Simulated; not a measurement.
# Sn6Pr2, PBE +U: a self-consistent calculation at fixed positions

Program: an electronic-structure code (development build), plane waves with its own PAW datasets. The cell matches entry 1539066 of the Crystallography Open Database, at 1.032 times its volume per atom.

## Input

Lengths are in Å, energies in eV and positions fractional. Keys for the starting density, mixing and convergence are left out.

```yaml
crystal:
  lattice:
    - [4.77508912, 0.0, 0.0]
    - [0.0, 4.77508912, 0.0]
    - [0.0, 0.0, 9.55017823]
  atoms:
    - { symbol: Sn, position: [0.0, 0.5, 0.25] }
    - { symbol: Sn, position: [0.0, 0.5, 0.75] }
    - { symbol: Sn, position: [0.5, 0.0, 0.25] }
    - { symbol: Sn, position: [0.5, 0.0, 0.75] }
    - { symbol: Sn, position: [0.5, 0.5, 0.0] }
    - { symbol: Sn, position: [0.5, 0.5, 0.5] }
    - { symbol: Pr, position: [0.0, 0.0, 0.0], spin: 2.0 }
    - { symbol: Pr, position: [0.0, 0.0, 0.5], spin: 2.0 }
kpoints:
  mp_grid: { grid: [4, 4, 2], shift: [0.0, 0.0, 0.0] }
magnetization:
  spin_polarized: true
scf:
  occupations: { method: fermi_dirac }
  lower_state_search: full
hamiltonian:
  pseudopotentials: { kind: paw }
  xc: pbe
  hubbard:
    projectors: all-electron-ortho-atomic
    sites: [{ species: Pr, l: f, u_eff: 4.23 }]
basis:
  ecutwfc: 420
```

## Result

- Free energy: -50017.1981 eV per cell, -6252.1498 eV per atom (its zero depends on the PAW datasets)
- Energy extrapolated to zero smearing: -50017.1011 eV per cell
- Valence electrons: 110
- k-points at the start of the run: 20 (the crystal's symmetry wasn't imposed)
- Spin: collinear
- Total spin moment of the cell: about 0.0 μB

Electrons near each atom are the smooth valence density's integral over a sphere (radii in Å: Sn 1.40, Pr 1.40). The spheres may overlap, only waves up to 11 Å⁻¹ are summed, and the values aren't ionic charges. The spin moments are the program's own, from other spheres that don't overlap.

| Atom | Electrons | Spin moment, μB |
|---|---|---|
| Sn 1 | 12.20 | 0.00 |
| Sn 2 | 12.20 | 0.00 |
| Sn 3 | 12.20 | 0.00 |
| Sn 4 | 12.20 | 0.00 |
| Sn 5 | 12.20 | 0.01 |
| Sn 6 | 12.20 | -0.01 |
| Pr 7 | 10.41 | -2.08 |
| Pr 8 | 10.41 | 2.08 |

Long-wave Fourier components of the smooth valence density, as its integral over the cell times exp(-iG·r), in electrons:

| h k l | d, Å | Re | Im |
|---|---|---|---|
| 0 1 0 | 4.775 | -4.06 | 0.00 |
| 1 0 0 | 4.775 | -4.06 | 0.00 |
| 0 0 2 | 4.775 | -4.06 | 0.00 |
| 1 1 0 | 3.377 | -5.07 | 0.00 |
| 1 -1 0 | 3.377 | -5.07 | 0.00 |
| 0 1 2 | 3.377 | -5.06 | 0.00 |
| 0 1 -2 | 3.377 | -5.06 | 0.00 |
| 1 0 2 | 3.377 | -5.06 | 0.00 |
| 1 0 -2 | 3.377 | -5.06 | 0.00 |
| 1 1 2 | 2.757 | 54.8 | 0.00 |
| 1 1 -2 | 2.757 | 54.8 | 0.00 |
| 1 -1 2 | 2.757 | 54.8 | 0.00 |
| 1 -1 -2 | 2.757 | 54.8 | 0.00 |
| 0 2 0 | 2.388 | 46.3 | 0.00 |

A later search on this cell and these settings reached a lower state, so the state above isn't the ground state. An open f shell has many self-consistent states, and a run often ends in a higher one.
